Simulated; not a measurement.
# In2Tl4Se8Br2, PBEsol: a self-consistent calculation at fixed positions

Program: an electronic-structure code (development build), plane waves with its own PAW datasets. The cell is a known structure type with other elements put in, then strained and with its atoms displaced. It was generated, and needn't be a real material.

## Input

Lengths are in Å, energies in eV and positions fractional. Keys for the starting density, mixing and convergence are left out.

```yaml
crystal:
  lattice:
    - [-0.129006, 3.926144, -0.022138]
    - [10.432132, -2.289696, 0.327538]
    - [-5.137116, 2.169524, -10.316059]
  atoms:
    - { symbol: In, position: [0.818395, 0.094728, 0.423653] }
    - { symbol: In, position: [0.17788, 0.901957, 0.577812] }
    - { symbol: Tl, position: [0.161188, 0.295847, 0.887571] }
    - { symbol: Tl, position: [0.741959, 0.653972, 0.094633] }
    - { symbol: Tl, position: [0.559491, 0.359738, 0.244757] }
    - { symbol: Tl, position: [0.467476, 0.67548, 0.76581] }
    - { symbol: Se, position: [0.291041, 0.908298, 0.358946] }
    - { symbol: Se, position: [0.690695, 0.082415, 0.633933] }
    - { symbol: Se, position: [0.592756, 0.166799, 0.976643] }
    - { symbol: Se, position: [0.440721, 0.851231, 0.040584] }
    - { symbol: Se, position: [0.182048, 0.460798, 0.115417] }
    - { symbol: Se, position: [0.824487, 0.468812, 0.838752] }
    - { symbol: Se, position: [0.936793, 0.137638, 0.223075] }
    - { symbol: Se, position: [0.020893, 0.86579, 0.776804] }
    - { symbol: Br, position: [0.325031, 0.303694, 0.529894] }
    - { symbol: Br, position: [0.612754, 0.666609, 0.451368] }
kpoints:
  mp_grid: { grid: [5, 2, 2], shift: [0.5, 0.0, 0.0] }
magnetization:
  spin_polarized: false
scf:
  occupations: { method: gaussian, width: 0.0541 }
  lower_state_search: "off"
hamiltonian:
  pseudopotentials: { kind: paw }
  xc: pbesol
basis:
  ecutwfc: 420
```

## Result

- Free energy: -105100.2556 eV per cell, -6568.7660 eV per atom (its zero depends on the PAW datasets)
- Energy extrapolated to zero smearing: -105100.2499 eV per cell
- Valence electrons: 220
- k-points at the start of the run: 12
- Spin: not polarised

Electrons near each atom are the smooth valence density's integral over a sphere (radii in Å: In 1.40, Tl 1.40, Se 1.40, Br 1.40). The spheres may overlap, only waves up to 11 Å⁻¹ are summed, and the values aren't ionic charges.

| Atom | Electrons |
|---|---|
| In 1 | 11.70 |
| In 2 | 11.67 |
| Tl 3 | 11.39 |
| Tl 4 | 11.24 |
| Tl 5 | 11.21 |
| Tl 6 | 11.23 |
| Se 7 | 15.12 |
| Se 8 | 15.21 |
| Se 9 | 14.84 |
| Se 10 | 14.69 |
| Se 11 | 15.14 |
| Se 12 | 14.88 |
| Se 13 | 14.84 |
| Se 14 | 14.98 |
| Br 15 | 6.10 |
| Br 16 | 6.04 |

Long-wave Fourier components of the smooth valence density, as its integral over the cell times exp(-iG·r), in electrons:

| h k l | d, Å | Re | Im |
|---|---|---|---|
| 0 0 1 | 10.145 | 21.7 | 1.15 |
| 0 1 -1 | 9.295 | -21.7 | -5.69 |
| 0 1 0 | 9.152 | 24.3 | -7.55 |
| 0 1 -2 | 5.713 | 4.33 | -1.72 |
| 0 1 1 | 5.614 | -48.6 | -4.51 |
| 0 2 -1 | 5.177 | -8.67 | 8.85 |
| 0 0 2 | 5.073 | -3.33 | -1.34 |
| 0 2 -2 | 4.647 | 4.58 | -0.33 |
| 0 2 0 | 4.576 | 3.89 | 10.3 |
| 1 -1 1 | 3.884 | 6.88 | 3.93 |
| 0 1 -3 | 3.803 | -10.0 | -4.08 |
| 1 0 0 | 3.789 | -4.57 | 6.56 |
| 0 1 2 | 3.754 | 15.7 | -1.81 |
| 1 -1 0 | 3.734 | -16.9 | 7.17 |

This state isn't known to be the ground state.
